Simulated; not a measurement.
# GeSc, PBE: a self-consistent calculation at fixed positions

Program: an electronic-structure code (development build), plane waves with its own PAW datasets. The cell is a known structure type with other elements put in, then strained and with its atoms displaced. It was generated, and needn't be a real material.

## Input

Lengths are in Å, energies in eV and positions fractional. Keys for the starting density, mixing and convergence are left out.

```yaml
crystal:
  lattice:
    - [-0.001129, 2.728178, 2.731172]
    - [2.716775, 0.005281, 2.724762]
    - [2.726023, 2.731016, -0.003967]
  atoms:
    - { symbol: Ge, position: [0.453924, 0.607964, 0.409509] }
    - { symbol: Sc, position: [0.957712, 0.916334, 0.089968] }
kpoints:
  mp_grid: { grid: [6, 6, 6], shift: [0.5, 0.5, 0.5] }
magnetization:
  spin_polarized: false
scf:
  occupations: { method: fermi_dirac }
  lower_state_search: "off"
hamiltonian:
  pseudopotentials: { kind: paw }
  xc: pbe
basis:
  ecutwfc: 420
```

## Result

- Free energy: -6430.1605 eV per cell, -3215.0803 eV per atom (its zero depends on the PAW datasets)
- Energy extrapolated to zero smearing: -6430.1289 eV per cell
- Valence electrons: 25
- k-points at the start of the run: 108
- Spin: not polarised

Electrons near each atom are the smooth valence density's integral over a sphere (radii in Å: Ge 1.40, Sc 1.40). The spheres may overlap, only waves up to 11 Å⁻¹ are summed, and the values aren't ionic charges.

| Atom | Electrons |
|---|---|
| Ge 1 | 13.32 |
| Sc 2 | 9.88 |

Long-wave Fourier components of the smooth valence density, as its integral over the cell times exp(-iG·r), in electrons:

| h k l | d, Å | Re | Im |
|---|---|---|---|
| 0 0 1 | 3.154 | -2.85 | -8.99 |
| 1 0 0 | 3.150 | -3.19 | -1.11 |
| 1 1 1 | 3.148 | -3.38 | -0.30 |
| 0 1 0 | 3.140 | -2.07 | 9.64 |
| 1 1 0 | 2.730 | 12.5 | 0.61 |
| 1 0 1 | 2.727 | 11.5 | 5.23 |
| 0 1 1 | 2.722 | 14.9 | -1.23 |
| 1 0 -1 | 1.931 | 9.42 | 0.94 |
| 2 1 1 | 1.930 | 9.61 | 4.97 |
| 1 1 2 | 1.929 | 8.85 | 3.50 |
| 0 1 -1 | 1.928 | 4.06 | -3.25 |
| 1 2 1 | 1.924 | 9.02 | -0.71 |
| 1 -1 0 | 1.924 | 7.76 | 4.80 |
| 1 1 -1 | 1.647 | -2.85 | 7.98 |

This state isn't known to be the ground state.
